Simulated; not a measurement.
# O4AgLa2, a composed functional: a self-consistent calculation at fixed positions

Program: an electronic-structure code (development build), plane waves with its own PAW datasets. The cell is a known structure type with other elements put in, at an estimated volume. It was generated, and needn't be a real material.

## Input

Lengths are in Å, energies in eV and positions fractional. Keys for the starting density, mixing and convergence are left out.

```yaml
crystal:
  lattice:
    - [-2.778674, 2.801463, 0.0]
    - [2.778674, 0.0, 6.821087]
    - [2.778674, 2.801463, 0.0]
  atoms:
    - { symbol: O, position: [0.0, 0.0, 0.5] }
    - { symbol: O, position: [0.5, 0.0, 0.0] }
    - { symbol: O, position: [0.182, 0.364, 0.818] }
    - { symbol: O, position: [0.818, 0.636, 0.182] }
    - { symbol: Ag, position: [0.0, 0.0, 0.0] }
    - { symbol: La, position: [0.362, 0.724, 0.638] }
    - { symbol: La, position: [0.638, 0.276, 0.362] }
kpoints:
  mp_grid: { grid: [5, 3, 5], shift: [0.0, 0.0, 0.0] }
magnetization:
  spin_polarized: false
scf:
  occupations: { method: gaussian, width: 0.057 }
  lower_state_search: "off"
hamiltonian:
  pseudopotentials: { kind: paw }
  xc: { exchange: r2scan, correlation: pbe }
basis:
  ecutwfc: 500
```

## Result

- Free energy: -22412.6820 eV per cell, -3201.8117 eV per atom (its zero depends on the PAW datasets)
- Energy extrapolated to zero smearing: -22412.6811 eV per cell
- Valence electrons: 65
- k-points at the start of the run: 24
- Spin: not polarised

Electrons near each atom are the smooth valence density's integral over a sphere (radii in Å: O 0.95, Ag 1.40, La 1.40). The spheres may overlap, only waves up to 11 Å⁻¹ are summed, and the values aren't ionic charges.

| Atom | Electrons |
|---|---|
| O 1 | 5.78 |
| O 2 | 5.78 |
| O 3 | 5.62 |
| O 4 | 5.62 |
| Ag 5 | 18.88 |
| La 6 | 8.05 |
| La 7 | 8.05 |

Long-wave Fourier components of the smooth valence density, as its integral over the cell times exp(-iG·r), in electrons:

| h k l | d, Å | Re | Im |
|---|---|---|---|
| 0 1 0 | 6.821 | 18.4 | 0.00 |
| 0 0 1 | 3.790 | 11.6 | 0.00 |
| 0 1 1 | 3.790 | 11.6 | 0.00 |
| 1 0 0 | 3.790 | 11.6 | 0.00 |
| 1 -1 0 | 3.790 | 11.6 | 0.00 |
| 0 2 0 | 3.410 | 13.0 | 0.00 |
| 0 1 -1 | 2.980 | 10.5 | 0.00 |
| 0 2 1 | 2.980 | 10.5 | 0.00 |
| 1 1 0 | 2.980 | 10.5 | 0.00 |
| 1 -2 0 | 2.980 | 10.5 | 0.00 |
| 1 0 1 | 2.801 | 19.2 | 0.00 |
| 1 -1 -1 | 2.779 | 19.0 | 0.00 |
| 1 1 1 | 2.591 | -3.32 | 0.00 |
| 1 -1 1 | 2.591 | -3.32 | 0.00 |

This state isn't known to be the ground state.
